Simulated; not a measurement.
# F6Rh2, PBE: a self-consistent calculation at fixed positions

Program: an electronic-structure code (development build), plane waves with its own PAW datasets. The cell is strained, with displaced atoms. It was generated, and needn't be a real material.

## Input

Lengths are in Å, energies in eV and positions fractional. Keys for the starting density, mixing and convergence are left out.

```yaml
crystal:
  lattice:
    - [2.245904, -1.571448, -4.008123]
    - [0.013127, 2.70644, -4.003089]
    - [3.026393, 1.53689, 3.967272]
  atoms:
    - { symbol: F, position: [0.886093, 0.586928, 0.724447] }
    - { symbol: F, position: [0.25327, 0.93446, 0.751475] }
    - { symbol: F, position: [0.596239, 0.22159, 0.734564] }
    - { symbol: F, position: [0.158605, 0.33488, 0.266112] }
    - { symbol: F, position: [0.783595, 0.085438, 0.241253] }
    - { symbol: F, position: [0.394632, 0.769174, 0.252701] }
    - { symbol: Rh, position: [0.949046, 0.979283, 0.009729] }
    - { symbol: Rh, position: [0.464414, 0.519164, 0.469168] }
kpoints:
  mp_grid: { grid: [5, 5, 4], shift: [0.0, 0.5, 0.0] }
magnetization:
  spin_polarized: false
scf:
  occupations: { method: fermi_dirac }
  lower_state_search: "off"
hamiltonian:
  pseudopotentials: { kind: paw }
  xc: pbe
basis:
  ecutwfc: 420
```

## Result

- Free energy: -17644.7370 eV per cell, -2205.5921 eV per atom (its zero depends on the PAW datasets)
- Energy extrapolated to zero smearing: -17644.7061 eV per cell
- Valence electrons: 76
- k-points at the start of the run: 51
- Spin: not polarised

Electrons near each atom are the smooth valence density's integral over a sphere (radii in Å: F 0.96, Rh 1.40). The spheres may overlap, only waves up to 11 Å⁻¹ are summed, and the values aren't ionic charges.

| Atom | Electrons |
|---|---|
| F 1 | 6.78 |
| F 2 | 6.69 |
| F 3 | 6.74 |
| F 4 | 6.85 |
| F 5 | 7.27 |
| F 6 | 6.80 |
| Rh 7 | 18.41 |
| Rh 8 | 17.15 |

Long-wave Fourier components of the smooth valence density, as the integral over the cell of the density times exp(-iG·r), in electrons:

| h k l | d, Å | Re | Im |
|---|---|---|---|
| 0 0 1 | 4.431 | -1.74 | -3.27 |
| 1 0 0 | 4.016 | -1.14 | -0.47 |
| 1 1 -1 | 3.995 | -0.19 | 9.45 |
| 0 1 0 | 3.976 | 4.26 | 0.42 |
| 1 1 0 | 3.564 | 22.4 | 4.29 |
| 0 1 -1 | 3.543 | 25.8 | 0.14 |
| 1 0 -1 | 3.525 | 26.3 | 4.96 |
| 1 0 1 | 2.622 | 13.8 | 5.78 |
| 1 1 -2 | 2.595 | 15.1 | 4.28 |
| 0 1 1 | 2.593 | 18.1 | 0.57 |
| 2 1 -1 | 2.428 | -1.75 | 9.68 |
| 1 2 -1 | 2.416 | 0.61 | 2.04 |
| 1 -1 0 | 2.413 | 7.07 | 4.44 |
| 1 1 1 | 2.255 | 1.02 | -1.03 |

This state isn't known to be the ground state.
